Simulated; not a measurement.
# SmPd2Ga2, PBE +U: a self-consistent calculation at fixed positions

Program: an electronic-structure code (development build), plane waves with its own PAW datasets. The cell matches entry 4312427 of the Crystallography Open Database, at 1.039 times its volume per atom.

## Input

Lengths are in Å, energies in eV and positions fractional. Keys for the starting density, mixing and convergence are left out.

```yaml
crystal:
  lattice:
    - [-2.13547334, 2.13547334, 5.27361143]
    - [2.13547334, -2.13547334, 5.27361143]
    - [2.13547334, 2.13547334, -5.27361143]
  atoms:
    - { symbol: Sm, position: [0.0, 0.0, 0.0], spin: 5.0 }
    - { symbol: Pd, position: [0.75, 0.25, 0.5], spin: 1.0 }
    - { symbol: Pd, position: [0.25, 0.75, 0.5], spin: 1.0 }
    - { symbol: Ga, position: [0.3814, 0.3814, 0.0], spin: 0.0 }
    - { symbol: Ga, position: [0.6186, 0.6186, 0.0], spin: 0.0 }
kpoints:
  mp_grid: { grid: [5, 5, 6], shift: [0.0, 0.0, 0.0] }
magnetization:
  spin_polarized: true
scf:
  occupations: { method: fermi_dirac }
hamiltonian:
  pseudopotentials: { kind: paw }
  xc: pbe
  hubbard:
    projectors: all-electron-ortho-atomic
    sites: [{ species: Sm, l: f, u_eff: 2.15 }]
basis:
  ecutwfc: 420
```

## Result

- Free energy: -29759.5789 eV per cell, -5951.9158 eV per atom (its zero depends on the PAW datasets)
- Energy extrapolated to zero smearing: -29759.5043 eV per cell
- Valence electrons: 78
- k-points at the start of the run: 76 (the crystal's symmetry wasn't imposed)
- Spin: collinear
- Total spin moment of the cell: about 6.0 μB

Electrons near each atom are the smooth valence density's integral over a sphere (radii in Å: Sm 1.40, Pd 1.40, Ga 1.40). The spheres may overlap, only waves up to 11 Å⁻¹ are summed, and the values aren't ionic charges. The spin moments are the program's own, from other spheres that don't overlap.

| Atom | Electrons | Spin moment, μB |
|---|---|---|
| Sm 1 | 13.68 | 5.70 |
| Pd 2 | 17.37 | 0.02 |
| Pd 3 | 17.37 | 0.02 |
| Ga 4 | 12.28 | 0.01 |
| Ga 5 | 12.28 | 0.01 |

Eigenvalues of the Hubbard occupation matrices (spin up; spin down):

- Sm 1 4f: 0.01 0.74 0.98 0.98 0.99 0.99 0.99; 0.00 0.00 0.00 0.00 0.00 0.00 0.00

Long-wave Fourier components of the smooth valence density, as its integral over the cell times exp(-iG·r), in electrons:

| h k l | d, Å | Re | Im |
|---|---|---|---|
| 1 1 -1 | 5.274 | -16.5 | 0.00 |
| 0 1 0 | 3.959 | -4.33 | 0.00 |
| 0 1 -1 | 3.959 | -4.32 | 0.00 |
| 1 0 0 | 3.959 | -4.33 | 0.00 |
| 1 0 -1 | 3.959 | -4.33 | 0.00 |
| 0 0 1 | 3.020 | 3.59 | 0.00 |
| 1 -1 0 | 3.020 | 3.59 | 0.00 |
| 1 2 -2 | 2.714 | 18.4 | 0.00 |
| 1 2 -1 | 2.714 | 18.4 | 0.00 |
| 2 1 -2 | 2.714 | 18.4 | 0.00 |
| 2 1 -1 | 2.714 | 18.4 | 0.00 |
| 2 2 -2 | 2.637 | 11.7 | 0.00 |
| 0 2 -1 | 2.621 | 29.6 | 0.00 |
| 1 1 0 | 2.621 | 29.6 | 0.00 |

This state isn't known to be the ground state. An open f shell has many self-consistent states, and a run often ends in a higher one.
